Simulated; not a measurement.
# WCu2S4, a composed functional +U: a self-consistent calculation at fixed positions

Program: an electronic-structure code (development build), plane waves with its own PAW datasets. The cell matches entry 7117863 of the Crystallography Open Database, at 1.024 times its volume per atom.

## Input

Lengths are in Å, energies in eV and positions fractional. Keys for the starting density, mixing and convergence are left out.

```yaml
crystal:
  lattice:
    - [0.0, 5.488236, 0.0]
    - [5.488236, 0.0, 0.0]
    - [2.744118, 2.744118, -5.074996]
  atoms:
    - { symbol: W, position: [0.0, 0.0, 0.0] }
    - { symbol: Cu, position: [0.0, 0.5, 0.0] }
    - { symbol: Cu, position: [0.5, 0.0, 0.0] }
    - { symbol: S, position: [0.357, 0.357, 0.7622] }
    - { symbol: S, position: [0.643, 0.1192, 0.2378] }
    - { symbol: S, position: [0.8808, 0.8808, 0.7622] }
    - { symbol: S, position: [0.1192, 0.643, 0.2378] }
kpoints:
  mp_grid: { grid: [4, 4, 4], shift: [0.0, 0.0, 0.0] }
magnetization:
  spin_polarized: false
scf:
  occupations: { method: fermi_dirac }
  lower_state_search: "off"
hamiltonian:
  pseudopotentials: { kind: paw }
  xc: { exchange: b88, correlation: none }
  hubbard:
    projectors: all-electron-ortho-atomic
    sites: [{ species: Cu, l: d, u_eff: 4.45 }]
basis:
  ecutwfc: 420
```

## Result

- Free energy: -27046.6982 eV per cell, -3863.8140 eV per atom (its zero depends on the PAW datasets)
- Energy extrapolated to zero smearing: -27046.6981 eV per cell
- Valence electrons: 76
- k-points at the start of the run: 13
- Spin: not polarised

Electrons near each atom are the smooth valence density's integral over a sphere (radii in Å: W 1.40, Cu 1.40, S 1.32). The spheres may overlap, only waves up to 11 Å⁻¹ are summed, and the values aren't ionic charges.

| Atom | Electrons |
|---|---|
| W 1 | 12.94 |
| Cu 2 | 18.95 |
| Cu 3 | 18.95 |
| S 4 | 5.53 |
| S 5 | 5.53 |
| S 6 | 5.53 |
| S 7 | 5.53 |

Eigenvalues of the Hubbard occupation matrices (for one spin):

- Cu 2 3d: 0.96 0.97 0.98 0.99 0.99
- Cu 3 3d: 0.96 0.97 0.98 0.99 0.99

Long-wave Fourier components of the smooth valence density, as its integral over the cell times exp(-iG·r), in electrons:

| h k l | d, Å | Re | Im |
|---|---|---|---|
| 0 0 1 | 5.075 | 46.3 | 0.00 |
| 0 1 0 | 4.828 | 11.5 | 0.00 |
| 0 1 1 | 4.828 | 11.5 | 0.00 |
| 1 0 0 | 4.828 | 11.5 | 0.00 |
| 1 0 1 | 4.828 | 11.5 | 0.00 |
| 1 1 1 | 3.881 | -22.7 | 0.00 |
| 1 -1 0 | 3.881 | -22.7 | 0.00 |
| 1 1 0 | 3.083 | -22.0 | 10.9 |
| 1 1 2 | 3.083 | -22.0 | -10.9 |
| 1 -1 1 | 3.083 | -22.0 | 10.9 |
| 1 -1 -1 | 3.083 | -22.0 | -10.9 |
| 0 1 2 | 2.880 | 6.41 | 0.00 |
| 0 1 -1 | 2.880 | 6.41 | 0.00 |
| 1 0 2 | 2.880 | 6.41 | 0.00 |

This state isn't known to be the ground state.
